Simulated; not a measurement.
# Zr2Ga2O8, LDA: a self-consistent calculation at fixed positions

Program: an electronic-structure code (development build), plane waves with its own PAW datasets. The cell is a known structure type with other elements put in, at an estimated volume. It was generated, and needn't be a real material.

## Input

Lengths are in Å, energies in eV and positions fractional. Keys for the starting density, mixing and convergence are left out.

```yaml
crystal:
  lattice:
    - [-3.332489, 3.332489, 3.023553]
    - [3.332489, -3.332489, 3.023553]
    - [3.332489, 3.332489, -3.023553]
  atoms:
    - { symbol: Zr, position: [0.875, 0.125, 0.75] }
    - { symbol: Zr, position: [0.125, 0.875, 0.25] }
    - { symbol: Ga, position: [0.375, 0.625, 0.75] }
    - { symbol: Ga, position: [0.625, 0.375, 0.25] }
    - { symbol: O, position: [0.2603, 0.1948, 0.0655] }
    - { symbol: O, position: [0.1948, 0.6293, 0.9345] }
    - { symbol: O, position: [0.6293, 0.1948, 0.4345] }
    - { symbol: O, position: [0.1948, 0.2603, 0.5655] }
    - { symbol: O, position: [0.7397, 0.8052, 0.9345] }
    - { symbol: O, position: [0.8052, 0.7397, 0.4345] }
    - { symbol: O, position: [0.3707, 0.8052, 0.5655] }
    - { symbol: O, position: [0.8052, 0.3707, 0.0655] }
kpoints:
  mp_grid: { grid: [4, 4, 4], shift: [0.0, 0.0, 0.0] }
magnetization:
  spin_polarized: false
scf:
  occupations: { method: fermi_dirac, width: 0.0186 }
  lower_state_search: "off"
hamiltonian:
  pseudopotentials: { kind: paw }
  xc: lda
basis:
  ecutwfc: 420
```

## Result

- Free energy: -20014.5969 eV per cell, -1667.8831 eV per atom (its zero depends on the PAW datasets)
- Energy extrapolated to zero smearing: -20014.5890 eV per cell
- Valence electrons: 98
- k-points at the start of the run: 13
- Spin: not polarised

Electrons near each atom are the smooth valence density's integral over a sphere (radii in Å: Zr 1.40, Ga 1.40, O 0.95). The spheres may overlap, only waves up to 11 Å⁻¹ are summed, and the values aren't ionic charges.

| Atom | Electrons |
|---|---|
| Zr 1 | 10.19 |
| Zr 2 | 10.19 |
| Ga 3 | 15.99 |
| Ga 4 | 15.99 |
| O 5 | 5.80 |
| O 6 | 5.80 |
| O 7 | 5.80 |
| O 8 | 5.80 |
| O 9 | 5.80 |
| O 10 | 5.80 |
| O 11 | 5.80 |
| O 12 | 5.80 |

Long-wave Fourier components of the smooth valence density, as its integral over the cell times exp(-iG·r), in electrons:

| h k l | d, Å | Re | Im |
|---|---|---|---|
| 0 1 -1 | 4.479 | 4.17 | 0.00 |
| 1 0 0 | 4.479 | -4.17 | 0.00 |
| 0 1 0 | 4.479 | -4.17 | 0.00 |
| 1 0 -1 | 4.479 | -4.17 | 0.00 |
| 1 -1 1 | 3.333 | -37.8 | 0.00 |
| 1 -1 -1 | 3.333 | 37.8 | 0.00 |
| 1 0 1 | 2.674 | 14.8 | 0.00 |
| 0 1 1 | 2.674 | -14.8 | 0.00 |
| 0 1 -2 | 2.674 | 14.8 | 0.00 |
| 1 0 -2 | 2.674 | 14.8 | 0.00 |
| 1 -2 0 | 2.674 | 14.8 | 0.00 |
| 1 -2 1 | 2.674 | 14.8 | 0.00 |
| 2 -1 0 | 2.674 | 14.8 | 0.00 |
| 2 -1 -1 | 2.674 | -14.8 | 0.00 |

This state isn't known to be the ground state.
